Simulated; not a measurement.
# SiSc2C2, a composed functional: a self-consistent calculation at fixed positions

Program: an electronic-structure code (development build), plane waves with its own PAW datasets. The cell is a known structure type with other elements put in, at an estimated volume. It was generated, and needn't be a real material.

## Input

Lengths are in Å, energies in eV and positions fractional. Keys for the starting density, mixing and convergence are left out.

```yaml
crystal:
  lattice:
    - [0.0, 3.445545, 0.0]
    - [3.445545, 0.0, 0.0]
    - [1.722772, 1.722772, -5.529043]
  atoms:
    - { symbol: Si, position: [0.0, 0.0, 0.0] }
    - { symbol: Sc, position: [0.34759, 0.34759, 0.30482] }
    - { symbol: Sc, position: [0.65241, 0.65241, 0.69518] }
    - { symbol: C, position: [0.13816, 0.13816, 0.72368] }
    - { symbol: C, position: [0.86184, 0.86184, 0.27632] }
kpoints:
  mp_grid: { grid: [6, 6, 3], shift: [0.5, 0.5, 0.5] }
magnetization:
  spin_polarized: false
scf:
  occupations: { method: gaussian, width: 0.2141 }
  lower_state_search: "off"
hamiltonian:
  pseudopotentials: { kind: paw }
  xc: { exchange: { pbe: 0.14, rpw86: 0.86 }, correlation: pbe }
basis:
  ecutwfc: 420
```

## Result

- Free energy: -5459.6458 eV per cell, -1091.9292 eV per atom (its zero depends on the PAW datasets)
- Energy extrapolated to zero smearing: -5459.6351 eV per cell
- Valence electrons: 34
- k-points at the start of the run: 33
- Spin: not polarised

Electrons near each atom are the smooth valence density's integral over a sphere (radii in Å: Si 1.40, Sc 1.40, C 1.06). The spheres may overlap, only waves up to 11 Å⁻¹ are summed, and the values aren't ionic charges.

| Atom | Electrons |
|---|---|
| Si 1 | 5.46 |
| Sc 2 | 9.70 |
| Sc 3 | 9.70 |
| C 4 | 4.18 |
| C 5 | 4.18 |

Long-wave Fourier components of the smooth valence density, as its integral over the cell times exp(-iG·r), in electrons:

| h k l | d, Å | Re | Im |
|---|---|---|---|
| 0 0 1 | 5.529 | -4.58 | 0.00 |
| 0 1 0 | 3.290 | -2.92 | 0.00 |
| 1 0 0 | 3.290 | -2.92 | 0.00 |
| 0 1 1 | 3.290 | -2.92 | 0.00 |
| 1 0 1 | 3.290 | -2.92 | 0.00 |
| 0 0 2 | 2.764 | -12.6 | 0.00 |
| 0 1 2 | 2.517 | 7.46 | 0.00 |
| 0 1 -1 | 2.517 | 7.46 | 0.00 |
| 1 0 2 | 2.517 | 7.46 | 0.00 |
| 1 0 -1 | 2.517 | 7.46 | 0.00 |
| 1 -1 0 | 2.436 | 14.8 | 0.00 |
| 1 1 1 | 2.436 | 14.8 | 0.00 |
| 1 1 0 | 2.229 | -3.36 | 0.00 |
| 1 1 2 | 2.229 | -3.36 | 0.00 |

This state isn't known to be the ground state.
